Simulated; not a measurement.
# S7P2Hg2, PBE: a self-consistent calculation at fixed positions

Program: an electronic-structure code (development build), plane waves with its own PAW datasets. The cell is a slab in vacuum. It was generated, and needn't be a real material.

## Input

Lengths are in Å, energies in eV and positions fractional. Keys for the starting density, mixing and convergence are left out.

```yaml
crystal:
  lattice:
    - [5.837189, 0.0, 0.0]
    - [-2.650993, 10.791836, 0.0]
    - [0.0, 0.0, 19.07050702]
  atoms:
    - { symbol: S, position: [0.100738, 0.460958, 0.58672016] }
    - { symbol: S, position: [0.911971, 0.07639, 0.50492086] }
    - { symbol: S, position: [0.784762, 0.55276, 0.4917698] }
    - { symbol: S, position: [0.193218, 0.334174, 0.41327984] }
    - { symbol: P, position: [0.963831, 0.694942, 0.42037513] }
    - { symbol: P, position: [0.174761, 0.197687, 0.48449751] }
    - { symbol: Hg, position: [0.433298, 0.59482, 0.52936301] }
    - { symbol: Hg, position: [0.060374, 0.921046, 0.58561681] }
    - { symbol: S, position: [0.289243, 0.774683, 0.4682395] }
    - { symbol: S, position: [0.401001, 0.078008, 0.41452393] }
    - { symbol: S, position: [0.465374, 0.276084, 0.55736913] }
kpoints:
  mp_grid: { grid: [3, 2, 1], shift: [0.5, 0.0, 0.0] }
magnetization:
  spin_polarized: false
scf:
  occupations: { method: fermi_dirac }
hamiltonian:
  pseudopotentials: { kind: paw }
  xc: pbe
basis:
  ecutwfc: 420
efield:
  axis: 3
  dipole_correction: true
```

## Result

- Free energy: -35446.9518 eV per cell, -3222.4502 eV per atom (its zero depends on the PAW datasets)
- Energy extrapolated to zero smearing: -35446.7474 eV per cell
- Valence electrons: 92
- k-points at the start of the run: 4
- Spin: not polarised

Electrons near each atom are the smooth valence density's integral over a sphere (radii in Å: S 1.32, P 1.39, Hg 1.40). The spheres may overlap, only waves up to 11 Å⁻¹ are summed, and the values aren't ionic charges.

| Atom | Electrons |
|---|---|
| S 1 | 4.98 |
| S 2 | 5.60 |
| S 3 | 5.32 |
| S 4 | 5.26 |
| P 5 | 4.45 |
| P 6 | 5.46 |
| Hg 7 | 18.65 |
| Hg 8 | 18.47 |
| S 9 | 5.25 |
| S 10 | 4.90 |
| S 11 | 5.06 |

Long-wave Fourier components of the smooth valence density, as its integral over the cell times exp(-iG·r), in electrons:

| h k l | d, Å | Re | Im |
|---|---|---|---|
| 0 0 1 | 19.070 | -83.5 | 8.68 |
| 0 1 0 | 10.792 | -2.76 | 9.98 |
| 0 0 2 | 9.535 | 61.2 | -15.3 |
| 0 1 1 | 9.392 | -0.88 | -7.27 |
| 0 1 -1 | 9.392 | 9.00 | -11.8 |
| 0 1 2 | 7.146 | 0.77 | 4.96 |
| 0 1 -2 | 7.146 | -15.6 | 11.5 |
| 0 0 3 | 6.357 | -33.6 | 18.3 |
| 1 0 0 | 5.669 | 6.44 | -24.4 |
| 1 -1 0 | 5.598 | 21.0 | -3.32 |
| 0 1 3 | 5.477 | 2.58 | -4.02 |
| 0 1 -3 | 5.477 | 20.2 | -8.45 |
| 1 0 1 | 5.434 | -1.86 | 26.7 |
| 1 0 -1 | 5.434 | -6.02 | 16.2 |

This state isn't known to be the ground state.
